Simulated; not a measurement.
# Lu8Br8O8, PBE: a self-consistent calculation at fixed positions

Program: an electronic-structure code (development build), plane waves with its own PAW datasets. The cell is disordered. It was generated, and needn't be a real material.

## Input

Lengths are in Å, energies in eV and positions fractional. Keys for the starting density, mixing and convergence are left out.

```yaml
crystal:
  lattice:
    - [7.020141, 0.827512, 0.216493]
    - [-0.872786, 8.140125, 0.084066]
    - [-0.758088, 0.915458, 8.201046]
  atoms:
    - { symbol: Lu, position: [0.877593, 0.618173, 0.517721] }
    - { symbol: Lu, position: [0.355013, 0.604984, 0.015245] }
    - { symbol: Lu, position: [0.166722, 0.983723, 0.676953] }
    - { symbol: Lu, position: [0.556475, 0.178872, 0.878777] }
    - { symbol: Lu, position: [0.307495, 0.470233, 0.645098] }
    - { symbol: Lu, position: [0.256298, 0.798601, 0.358301] }
    - { symbol: Lu, position: [0.013358, 0.149696, 0.283623] }
    - { symbol: Lu, position: [0.665237, 0.89578, 0.207381] }
    - { symbol: Br, position: [0.531483, 0.516747, 0.346721] }
    - { symbol: Br, position: [0.241913, 0.955981, 0.026892] }
    - { symbol: Br, position: [0.437194, 0.18304, 0.485845] }
    - { symbol: Br, position: [0.388606, 0.261558, 0.178467] }
    - { symbol: Br, position: [0.896271, 0.968284, 0.928729] }
    - { symbol: Br, position: [0.690034, 0.524074, 0.827981] }
    - { symbol: Br, position: [0.765601, 0.06388, 0.573889] }
    - { symbol: Br, position: [0.134161, 0.47968, 0.296064] }
    - { symbol: O, position: [0.162183, 0.217737, 0.998804] }
    - { symbol: O, position: [0.540197, 0.705139, 0.552304] }
    - { symbol: O, position: [0.444737, 0.760788, 0.736977] }
    - { symbol: O, position: [0.555934, 0.858571, 0.905845] }
    - { symbol: O, position: [0.658729, 0.207422, 0.313087] }
    - { symbol: O, position: [0.820334, 0.825873, 0.727965] }
    - { symbol: O, position: [0.069854, 0.25867, 0.784558] }
    - { symbol: O, position: [0.887571, 0.301633, 0.615628] }
kpoints:
  mp_grid: { grid: [3, 3, 3], shift: [0.0, 0.0, 0.5] }
magnetization:
  spin_polarized: false
scf:
  occupations: { method: fermi_dirac }
  lower_state_search: "off"
hamiltonian:
  pseudopotentials: { kind: paw }
  xc: pbe
basis:
  ecutwfc: 420
```

## Result

- Free energy: -144651.5919 eV per cell, -6027.1497 eV per atom (its zero depends on the PAW datasets)
- Energy extrapolated to zero smearing: -144651.3986 eV per cell
- Valence electrons: 304
- k-points at the start of the run: 14
- Spin: not polarised

Electrons near each atom are the smooth valence density's integral over a sphere (radii in Å: Lu 1.40, Br 1.40, O 0.95). The spheres may overlap, only waves up to 11 Å⁻¹ are summed, and the values aren't ionic charges.

| Atom | Electrons |
|---|---|
| Lu 1 | 22.72 |
| Lu 2 | 22.73 |
| Lu 3 | 22.73 |
| Lu 4 | 22.69 |
| Lu 5 | 22.77 |
| Lu 6 | 22.90 |
| Lu 7 | 22.71 |
| Lu 8 | 22.74 |
| Br 9 | 6.24 |
| Br 10 | 6.29 |
| Br 11 | 6.33 |
| Br 12 | 6.33 |
| Br 13 | 6.23 |
| Br 14 | 6.09 |
| Br 15 | 6.18 |
| Br 16 | 6.26 |
| O 17 | 5.48 |
| O 18 | 5.47 |
| O 19 | 5.39 |
| O 20 | 5.45 |
| O 21 | 5.54 |
| O 22 | 5.45 |
| O 23 | 5.37 |
| O 24 | 5.42 |

Long-wave Fourier components of the smooth valence density, as its integral over the cell times exp(-iG·r), in electrons:

| h k l | d, Å | Re | Im |
|---|---|---|---|
| 0 0 1 | 8.207 | -22.5 | 6.00 |
| 0 1 0 | 8.117 | 21.0 | 12.8 |
| 1 0 0 | 7.063 | -18.1 | -32.8 |
| 0 1 1 | 6.189 | 28.8 | -32.0 |
| 1 0 -1 | 5.489 | -48.1 | 8.70 |
| 0 1 -1 | 5.428 | 7.38 | -0.70 |
| 1 1 0 | 5.374 | 21.1 | 1.67 |
| 1 -1 0 | 5.283 | 11.2 | 31.5 |
| 1 0 1 | 5.227 | -31.4 | -9.10 |
| 1 -1 -1 | 4.711 | -28.9 | 17.1 |
| 1 1 1 | 4.600 | -4.41 | 14.5 |
| 1 1 -1 | 4.399 | 12.9 | 19.2 |
| 1 -1 1 | 4.215 | 30.7 | 39.3 |
| 0 0 2 | 4.103 | -19.6 | 0.25 |

This state isn't known to be the ground state.
